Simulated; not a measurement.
# Ca2Sb2Cu2, HSE06: a self-consistent calculation at fixed positions

Program: an electronic-structure code (development build), plane waves with its own PAW datasets. The cell is strained, with displaced atoms. It was generated, and needn't be a real material.

## Input

Lengths are in Å, energies in eV and positions fractional. Keys for the starting density, mixing and convergence are left out.

```yaml
crystal:
  lattice:
    - [4.524041, 0.001809, -0.018753]
    - [-2.260454, 3.861555, 0.023813]
    - [-0.034321, 0.030508, 8.266861]
  atoms:
    - { symbol: Ca, position: [0.00637, 0.987358, 0.00462] }
    - { symbol: Ca, position: [0.021257, 0.994978, 0.506824] }
    - { symbol: Sb, position: [0.343227, 0.678272, 0.742794] }
    - { symbol: Sb, position: [0.64774, 0.32169, 0.278216] }
    - { symbol: Cu, position: [0.369984, 0.667911, 0.250132], spin: 1.0 }
    - { symbol: Cu, position: [0.661613, 0.32128, 0.739722], spin: 1.0 }
kpoints:
  mp_grid: { grid: [3, 3, 1], shift: [0, 0, 0] }
magnetization:
  spin_polarized: true
scf:
  occupations: { method: gaussian, width: 0.2108 }
hamiltonian:
  pseudopotentials: { kind: paw }
  xc: hse06
basis:
  ecutwfc: 420
```

## Result

The hybrid ran on the mesh above. Its free energy and density were then corrected to a 5×5×2 mesh, by adding the change that a PBE run showed between the two meshes.

- Free energy: -29865.6774 eV per cell, -4977.6129 eV per atom (its zero depends on the PAW datasets)
- Valence electrons: 88
- k-points at the start of the run: 5
- Spin: collinear, with every site's spin moment under 0.01 μB

Electrons near each atom are the smooth valence density's integral over a sphere (radii in Å: Ca 1.40, Sb 1.40, Cu 1.40). The spheres may overlap, only waves up to 11 Å⁻¹ are summed, and the values aren't ionic charges.

| Atom | Electrons |
|---|---|
| Ca 1 | 8.29 |
| Ca 2 | 8.41 |
| Sb 3 | 13.31 |
| Sb 4 | 13.32 |
| Cu 5 | 18.57 |
| Cu 6 | 18.57 |

Long-wave Fourier components of the smooth valence density, as the integral over the cell of the density times exp(-iG·r), in electrons:

| h k l | d, Å | Re | Im |
|---|---|---|---|
| 0 0 1 | 8.267 | -4.29 | 0.28 |
| 0 0 2 | 4.133 | -40.3 | -0.22 |
| 1 0 0 | 3.905 | -18.7 | 0.41 |
| 1 -1 0 | 3.902 | -10.7 | -0.42 |
| 0 1 0 | 3.862 | -11.0 | 0.23 |
| 1 -1 -1 | 3.544 | -8.87 | 6.58 |
| 1 0 -1 | 3.536 | 10.1 | -4.24 |
| 1 0 1 | 3.526 | -6.31 | 1.63 |
| 1 -1 1 | 3.514 | 12.1 | -1.91 |
| 0 1 1 | 3.509 | 10.9 | 3.37 |
| 0 1 -1 | 3.489 | -8.22 | 1.41 |
| 1 -1 -2 | 2.853 | 28.8 | -2.65 |
| 1 0 -2 | 2.843 | 38.7 | -0.71 |
| 1 0 2 | 2.834 | 35.6 | -3.02 |

This state isn't known to be the ground state.
